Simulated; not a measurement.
# Mo4I4, LDA with spin-orbit coupling: a self-consistent calculation at fixed positions

Program: an electronic-structure code (development build), plane waves with its own PAW datasets. The cell is a known structure type with other elements put in, at an estimated volume. It was generated, and needn't be a real material.

## Input

Lengths are in Å, energies in eV and positions fractional. Keys for the starting density, mixing and convergence are left out.

```yaml
crystal:
  lattice:
    - [8.316887, 0.0, 0.0]
    - [0.0, 4.730788, 0.0]
    - [0.0, 0.0, 5.741335]
  atoms:
    - { symbol: Mo, position: [0.803, 0.25, 0.035] }
    - { symbol: Mo, position: [0.697, 0.25, 0.535] }
    - { symbol: Mo, position: [0.303, 0.75, 0.465] }
    - { symbol: Mo, position: [0.197, 0.75, 0.965] }
    - { symbol: I, position: [0.083, 0.25, 0.25] }
    - { symbol: I, position: [0.417, 0.25, 0.75] }
    - { symbol: I, position: [0.583, 0.75, 0.25] }
    - { symbol: I, position: [0.917, 0.75, 0.75] }
kpoints:
  mp_grid: { grid: [2, 4, 3], shift: [0.5, 0.5, 0.0] }
magnetization:
  noncollinear: true
  spin_orbit: true
scf:
  occupations: { method: fermi_dirac }
hamiltonian:
  pseudopotentials: { kind: paw_fr }
  xc: lda
basis:
  ecutwfc: 420
```

## Result

- Free energy: -48799.6730 eV per cell, -6099.9591 eV per atom (its zero depends on the PAW datasets)
- Energy extrapolated to zero smearing: -48799.4273 eV per cell
- Valence electrons: 124
- k-points at the start of the run: 4
- Spin: spinor wavefunctions, with every site's spin moment under 0.01 μB

Electrons near each atom are the smooth valence density's integral over a sphere (radii in Å: Mo 1.40, I 1.40). The spheres may overlap, only waves up to 11 Å⁻¹ are summed, and the values aren't ionic charges.

| Atom | Electrons |
|---|---|
| Mo 1 | 12.39 |
| Mo 2 | 12.39 |
| Mo 3 | 12.39 |
| Mo 4 | 12.39 |
| I 5 | 15.09 |
| I 6 | 15.09 |
| I 7 | 15.09 |
| I 8 | 15.09 |

Long-wave Fourier components of the smooth valence density, as its integral over the cell times exp(-iG·r), in electrons:

| h k l | d, Å | Re | Im |
|---|---|---|---|
| 1 0 1 | 4.725 | 13.7 | 0.00 |
| 1 0 -1 | 4.725 | 13.7 | 0.00 |
| 2 0 0 | 4.158 | -6.19 | 0.00 |
| 1 1 0 | 4.112 | 12.8 | 0.00 |
| 1 -1 0 | 4.112 | -12.8 | 0.00 |
| 2 0 1 | 3.368 | -33.3 | 0.00 |
| 2 0 -1 | 3.368 | 33.3 | 0.00 |
| 1 1 1 | 3.343 | -40.4 | 0.00 |
| 1 1 -1 | 3.343 | 40.4 | 0.00 |
| 1 -1 1 | 3.343 | 40.4 | 0.00 |
| 1 -1 -1 | 3.343 | -40.4 | 0.00 |
| 0 0 2 | 2.871 | -12.4 | 0.00 |
| 2 1 1 | 2.744 | 16.9 | 0.00 |
| 2 1 -1 | 2.744 | 16.9 | 0.00 |

A later search on this cell and these settings reached a lower state, so the state above isn't the ground state.
